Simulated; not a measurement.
# P2K4Be, r2SCAN: a self-consistent calculation at fixed positions

Program: an electronic-structure code (development build), plane waves with its own PAW datasets. The cell matches entry 8104383 of the Crystallography Open Database, at 1.047 times its volume per atom.

## Input

Lengths are in Å, energies in eV and positions fractional. Keys for the starting density, mixing and convergence are left out.

```yaml
crystal:
  lattice:
    - [5.67447, 0.0, 0.0]
    - [-2.837235, 4.914235, 0.0]
    - [0.0, -3.276153, 8.506962]
  atoms:
    - { symbol: P, position: [0.07885, 0.1577, 0.23655] }
    - { symbol: P, position: [0.92115, 0.8423, 0.76345] }
    - { symbol: K, position: [0.37662, 0.75324, 0.12986] }
    - { symbol: K, position: [0.62338, 0.24676, 0.87014] }
    - { symbol: K, position: [0.20862, 0.41724, 0.62586] }
    - { symbol: K, position: [0.79138, 0.58276, 0.37414] }
    - { symbol: Be, position: [0.0, 0.0, 0.0] }
kpoints:
  mp_grid: { grid: [4, 4, 2], shift: [0.0, 0.5, 0.0] }
magnetization:
  spin_polarized: false
scf:
  occupations: { method: fermi_dirac }
  lower_state_search: "off"
hamiltonian:
  pseudopotentials: { kind: paw }
  xc: r2scan
basis:
  ecutwfc: 500
```

## Result

- Free energy: -7785.1786 eV per cell, -1112.1684 eV per atom (its zero depends on the PAW datasets)
- Energy extrapolated to zero smearing: -7785.1785 eV per cell
- Valence electrons: 48
- k-points at the start of the run: 12
- Spin: not polarised

Electrons near each atom are the smooth valence density's integral over a sphere (radii in Å: P 1.39, K 1.40, Be 1.31). The spheres may overlap, only waves up to 11 Å⁻¹ are summed, and the values aren't ionic charges.

| Atom | Electrons |
|---|---|
| P 1 | 4.44 |
| P 2 | 4.44 |
| K 3 | 7.83 |
| K 4 | 7.83 |
| K 5 | 7.83 |
| K 6 | 7.83 |
| Be 7 | 2.09 |

Long-wave Fourier components of the smooth valence density, as its integral over the cell times exp(-iG·r), in electrons:

| h k l | d, Å | Re | Im |
|---|---|---|---|
| 0 0 1 | 8.507 | 2.23 | 0.00 |
| 0 1 -1 | 4.826 | 1.53 | 0.00 |
| 1 0 0 | 4.826 | 1.54 | 0.00 |
| 1 -1 0 | 4.826 | 1.54 | 0.00 |
| 0 1 0 | 4.586 | -6.31 | 0.00 |
| 1 0 -1 | 4.586 | -6.31 | 0.00 |
| 1 -1 1 | 4.586 | -6.31 | 0.00 |
| 0 0 2 | 4.253 | -6.58 | 0.00 |
| 0 1 -2 | 3.893 | -7.50 | 0.00 |
| 1 0 1 | 3.893 | -7.50 | 0.00 |
| 1 -1 -1 | 3.893 | -7.50 | 0.00 |
| 0 1 1 | 3.540 | 16.4 | 0.00 |
| 1 0 -2 | 3.540 | 16.5 | 0.00 |
| 1 -1 2 | 3.540 | 16.5 | 0.00 |

This state isn't known to be the ground state.
